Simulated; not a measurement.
# Te2OsSc6, LDA: a self-consistent calculation at fixed positions

Program: an electronic-structure code (development build), plane waves with its own PAW datasets. The cell is a slab in vacuum. It was generated, and needn't be a real material.

## Input

Lengths are in Å, energies in eV and positions fractional. Keys for the starting density, mixing and convergence are left out.

```yaml
crystal:
  lattice:
    - [7.485822, 0.0, 0.0]
    - [-3.638651, 6.598903, 0.0]
    - [0.0, 0.0, 19.00220015]
  atoms:
    - { symbol: Te, position: [0.279508, 0.677056, 0.55268338] }
    - { symbol: Te, position: [0.646303, 0.308084, 0.5519371] }
    - { symbol: Os, position: [0.972047, 0.974713, 0.44794083] }
    - { symbol: Sc, position: [0.599768, 0.006638, 0.46186942] }
    - { symbol: Sc, position: [0.423615, 0.41986, 0.44731662] }
    - { symbol: Sc, position: [0.040821, 0.631528, 0.45612814] }
    - { symbol: Sc, position: [0.219403, 0.991932, 0.54539807] }
    - { symbol: Sc, position: [0.730883, 0.759879, 0.54686556] }
    - { symbol: Sc, position: [0.026255, 0.266684, 0.55026572] }
kpoints:
  mp_grid: { grid: [3, 3, 1], shift: [0.0, 0.0, 0.0] }
magnetization:
  spin_polarized: false
scf:
  occupations: { method: fermi_dirac }
  lower_state_search: "off"
hamiltonian:
  pseudopotentials: { kind: paw }
  xc: lda
efield:
  axis: 3
  dipole_correction: true
basis:
  ecutwfc: 420
```

## Result

- Free energy: -37303.2999 eV per cell, -4144.8111 eV per atom (its zero depends on the PAW datasets)
- Energy extrapolated to zero smearing: -37303.0691 eV per cell
- Valence electrons: 114
- k-points at the start of the run: 5
- Spin: not polarised

Electrons near each atom are the smooth valence density's integral over a sphere (radii in Å: Te 1.40, Os 1.40, Sc 1.40). The spheres may overlap, only waves up to 11 Å⁻¹ are summed, and the values aren't ionic charges.

| Atom | Electrons |
|---|---|
| Te 1 | 14.44 |
| Te 2 | 14.25 |
| Os 3 | 14.68 |
| Sc 4 | 9.53 |
| Sc 5 | 9.35 |
| Sc 6 | 9.65 |
| Sc 7 | 9.80 |
| Sc 8 | 9.63 |
| Sc 9 | 9.58 |

Long-wave Fourier components of the smooth valence density, as its integral over the cell times exp(-iG·r), in electrons:

| h k l | d, Å | Re | Im |
|---|---|---|---|
| 0 0 1 | 19.002 | -107 | 5.60 |
| 0 0 2 | 9.501 | 87.2 | -10.1 |
| 0 1 0 | 6.599 | 6.85 | 4.31 |
| 1 0 0 | 6.555 | 6.16 | -2.86 |
| 1 -1 0 | 6.467 | 0.47 | -1.59 |
| 0 0 3 | 6.334 | -60.0 | 12.7 |
| 0 1 1 | 6.234 | -5.40 | -7.61 |
| 0 1 -1 | 6.234 | -7.86 | -0.73 |
| 1 0 1 | 6.197 | -4.43 | -0.39 |
| 1 0 -1 | 6.197 | -7.04 | 5.55 |
| 1 -1 1 | 6.122 | -0.04 | -4.80 |
| 1 -1 -1 | 6.122 | -0.44 | 7.83 |
| 0 1 2 | 5.420 | 3.78 | 9.97 |
| 0 1 -2 | 5.420 | 8.26 | -2.43 |

This state isn't known to be the ground state.
